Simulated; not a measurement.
# CsF6Bi, r2SCAN: a self-consistent calculation at fixed positions

Program: an electronic-structure code (development build), plane waves with its own PAW datasets. The cell is disordered. It was generated, and needn't be a real material.

## Input

Lengths are in Å, energies in eV and positions fractional. Keys for the starting density, mixing and convergence are left out.

```yaml
crystal:
  lattice:
    - [5.27078, -0.462288, 0.168704]
    - [0.177048, 5.149832, 1.672544]
    - [-0.693327, -4.136266, 4.335772]
  atoms:
    - { symbol: Cs, position: [0.365912, 0.747141, 0.673526] }
    - { symbol: F, position: [0.246633, 0.369799, 0.00938] }
    - { symbol: F, position: [0.860574, 0.49296, 0.790363] }
    - { symbol: F, position: [0.979766, 0.203552, 0.50733] }
    - { symbol: F, position: [0.563924, 0.767948, 0.187182] }
    - { symbol: F, position: [0.575039, 0.151159, 0.389755] }
    - { symbol: F, position: [0.112713, 0.041563, 0.19071] }
    - { symbol: Bi, position: [0.796774, 0.34885, 0.132248] }
kpoints:
  mp_grid: { grid: [4, 4, 4], shift: [0.5, 0.5, 0.5] }
magnetization:
  spin_polarized: false
scf:
  occupations: { method: fermi_dirac, width: 0.0159 }
  lower_state_search: "off"
hamiltonian:
  pseudopotentials: { kind: paw }
  xc: r2scan
basis:
  ecutwfc: 500
```

## Result

- Free energy: -22948.3321 eV per cell, -2868.5415 eV per atom (its zero depends on the PAW datasets)
- Energy extrapolated to zero smearing: -22948.3305 eV per cell
- Valence electrons: 66
- k-points at the start of the run: 32
- Spin: not polarised

Electrons near each atom are the smooth valence density's integral over a sphere (radii in Å: Cs 1.40, F 0.96, Bi 1.40). The spheres may overlap, only waves up to 11 Å⁻¹ are summed, and the values aren't ionic charges.

| Atom | Electrons |
|---|---|
| Cs 1 | 6.66 |
| F 2 | 6.61 |
| F 3 | 6.56 |
| F 4 | 6.46 |
| F 5 | 6.57 |
| F 6 | 6.58 |
| F 7 | 6.53 |
| Bi 8 | 12.21 |

Long-wave Fourier components of the smooth valence density, as the integral over the cell of the density times exp(-iG·r), in electrons:

| h k l | d, Å | Re | Im |
|---|---|---|---|
| 0 0 1 | 5.427 | 6.63 | -13.3 |
| 1 0 0 | 5.281 | 3.03 | 6.78 |
| 0 1 0 | 4.873 | -4.86 | -15.0 |
| 0 1 -1 | 4.815 | -2.34 | 8.95 |
| 1 0 -1 | 3.893 | -2.93 | -4.38 |
| 1 -1 0 | 3.694 | -8.68 | 5.92 |
| 1 0 1 | 3.686 | 6.94 | 2.99 |
| 1 -1 1 | 3.578 | 5.40 | -6.11 |
| 1 1 -1 | 3.539 | -1.28 | 0.62 |
| 1 1 0 | 3.478 | 2.32 | -19.6 |
| 0 1 1 | 3.029 | -16.5 | -8.75 |
| 0 1 -2 | 2.988 | -3.26 | -14.9 |
| 0 0 2 | 2.714 | -2.68 | -9.72 |
| 1 -1 -1 | 2.708 | 2.50 | 1.24 |

This state isn't known to be the ground state.
